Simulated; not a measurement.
# MnO2, a composed functional: a self-consistent calculation at fixed positions

Program: an electronic-structure code (development build), plane waves with its own PAW datasets. The cell is a known structure type with other elements put in, at an estimated volume. It was generated, and needn't be a real material.

## Input

Lengths are in Å, energies in eV and positions fractional. Keys for the starting density, mixing and convergence are left out.

```yaml
crystal:
  lattice:
    - [0.0, 2.331319, 2.331319]
    - [2.331319, 0.0, 2.331319]
    - [2.331319, 2.331319, 0.0]
  atoms:
    - { symbol: Mn, position: [0.0, 0.0, 0.0], spin: 4.5 }
    - { symbol: O, position: [0.25, 0.25, 0.25], spin: 0.0 }
    - { symbol: O, position: [0.75, 0.75, 0.75], spin: 0.0 }
kpoints:
  mp_grid: { grid: [4, 4, 4], shift: [0, 0, 0] }
magnetization:
  spin_polarized: true
scf:
  occupations: { method: fermi_dirac }
hamiltonian:
  pseudopotentials: { kind: paw }
  xc:
    exchange: pbe
    correlation: pbe
    exx: { coeff: 0.244, omega: 0.139 }
basis:
  ecutwfc: 420
```

## Result

The hybrid ran on the mesh above. Its free energy and density were then corrected to a 7×7×7 mesh, by adding the change that a PBE run showed between the two meshes.

- Free energy: -5030.4234 eV per cell, -1676.8078 eV per atom (its zero depends on the PAW datasets)
- Valence electrons: 27
- k-points at the start of the run: 8
- Spin: collinear
- Total spin moment of the cell: about 2.9 μB

Electrons near each atom are the smooth valence density's integral over a sphere (radii in Å: Mn 1.40, O 0.95). The spheres may overlap, only waves up to 11 Å⁻¹ are summed, and the values aren't ionic charges. The spin moments are the program's own, from other spheres that don't overlap.

| Atom | Electrons | Spin moment, μB |
|---|---|---|
| Mn 1 | 15.21 | 3.29 |
| O 2 | 5.73 | -0.35 |
| O 3 | 5.73 | -0.35 |

Long-wave Fourier components of the smooth valence density, as its integral over the cell times exp(-iG·r), in electrons:

| h k l | d, Å | Re | Im |
|---|---|---|---|
| 0 0 1 | 2.692 | 9.54 | 0.00 |
| 0 1 0 | 2.692 | 9.54 | 0.00 |
| 1 0 0 | 2.692 | 9.54 | 0.00 |
| 1 1 1 | 2.692 | 9.54 | 0.00 |
| 0 1 1 | 2.331 | 1.28 | 0.00 |
| 1 0 1 | 2.331 | 1.28 | 0.00 |
| 1 1 0 | 2.331 | 1.28 | 0.00 |
| 1 2 1 | 1.649 | 10.4 | 0.00 |
| 2 1 1 | 1.649 | 10.4 | 0.00 |
| 0 1 -1 | 1.649 | 10.4 | 0.00 |
| 1 0 -1 | 1.649 | 10.4 | 0.00 |
| 1 1 2 | 1.649 | 10.4 | 0.00 |
| 1 -1 0 | 1.649 | 10.4 | 0.00 |
| 0 1 2 | 1.406 | 4.63 | 0.00 |

This state isn't known to be the ground state.
